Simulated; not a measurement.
# V2P2Na2O10, r2SCAN: a self-consistent calculation at fixed positions

Program: an electronic-structure code (development build), plane waves with its own PAW datasets. The cell is strained, with displaced atoms. It was generated, and needn't be a real material.

## Input

Lengths are in Å, energies in eV and positions fractional. Keys for the starting density, mixing and convergence are left out.

```yaml
crystal:
  lattice:
    - [6.451181, 0.030896, -0.097336]
    - [0.04005, 8.4048, 0.154054]
    - [-3.096472, 0.102895, 6.500625]
  atoms:
    - { symbol: V, position: [0.740795, 0.260449, 0.02844] }
    - { symbol: V, position: [0.254713, 0.763005, 0.973599] }
    - { symbol: P, position: [0.245466, 0.437397, 0.248533] }
    - { symbol: P, position: [0.754148, 0.936185, 0.759048] }
    - { symbol: Na, position: [0.245334, 0.409419, 0.720815] }
    - { symbol: Na, position: [0.75123, 0.913097, 0.286079] }
    - { symbol: O, position: [0.748747, 0.181579, 0.747988] }
    - { symbol: O, position: [0.246888, 0.676013, 0.252874] }
    - { symbol: O, position: [0.845222, 0.039374, 0.127291] }
    - { symbol: O, position: [0.152828, 0.542964, 0.869477] }
    - { symbol: O, position: [0.056889, 0.329139, 0.096469] }
    - { symbol: O, position: [0.938312, 0.822906, 0.90837] }
    - { symbol: O, position: [0.642129, 0.462894, 0.861861] }
    - { symbol: O, position: [0.355335, 0.962816, 0.130484] }
    - { symbol: O, position: [0.424021, 0.179048, 0.900002] }
    - { symbol: O, position: [0.570475, 0.679686, 0.104461] }
kpoints:
  mp_grid: { grid: [3, 2, 3], shift: [0.5, 0.5, 0.5] }
magnetization:
  spin_polarized: false
scf:
  occupations: { method: fermi_dirac }
  lower_state_search: "off"
hamiltonian:
  pseudopotentials: { kind: paw }
  xc: r2scan
basis:
  ecutwfc: 500
```

## Result

- Free energy: -15999.8274 eV per cell, -999.9892 eV per atom (its zero depends on the PAW datasets)
- Energy extrapolated to zero smearing: -15999.6594 eV per cell
- Valence electrons: 114
- k-points at the start of the run: 9
- Spin: not polarised

Electrons near each atom are the smooth valence density's integral over a sphere (radii in Å: V 1.40, P 1.39, Na 1.40, O 0.95). The spheres may overlap, only waves up to 11 Å⁻¹ are summed, and the values aren't ionic charges.

| Atom | Electrons |
|---|---|
| V 1 | 12.38 |
| V 2 | 12.40 |
| P 3 | 5.23 |
| P 4 | 5.43 |
| Na 5 | 8.77 |
| Na 6 | 8.76 |
| O 7 | 5.42 |
| O 8 | 5.45 |
| O 9 | 5.55 |
| O 10 | 5.52 |
| O 11 | 5.81 |
| O 12 | 5.88 |
| O 13 | 5.40 |
| O 14 | 5.39 |
| O 15 | 5.40 |
| O 16 | 5.41 |

Long-wave Fourier components of the smooth valence density, as its integral over the cell times exp(-iG·r), in electrons:

| h k l | d, Å | Re | Im |
|---|---|---|---|
| 0 1 0 | 8.400 | -0.08 | 0.00 |
| 0 0 1 | 6.450 | 53.4 | -0.08 |
| 1 0 0 | 5.781 | -1.00 | -0.05 |
| 1 0 -1 | 5.760 | -2.21 | -0.26 |
| 0 1 1 | 5.209 | 12.9 | -12.4 |
| 0 1 -1 | 5.027 | -12.4 | 12.7 |
| 1 1 0 | 4.818 | 15.8 | 22.3 |
| 1 -1 -1 | 4.769 | -30.8 | -4.76 |
| 1 1 -1 | 4.732 | 29.7 | -3.45 |
| 1 -1 0 | 4.708 | -16.4 | 21.3 |
| 0 2 0 | 4.200 | -9.58 | 11.2 |
| 1 0 1 | 3.586 | 3.26 | -0.33 |
| 0 2 1 | 3.580 | -16.7 | -0.10 |
| 1 0 -2 | 3.570 | -2.07 | -0.11 |

This state isn't known to be the ground state.
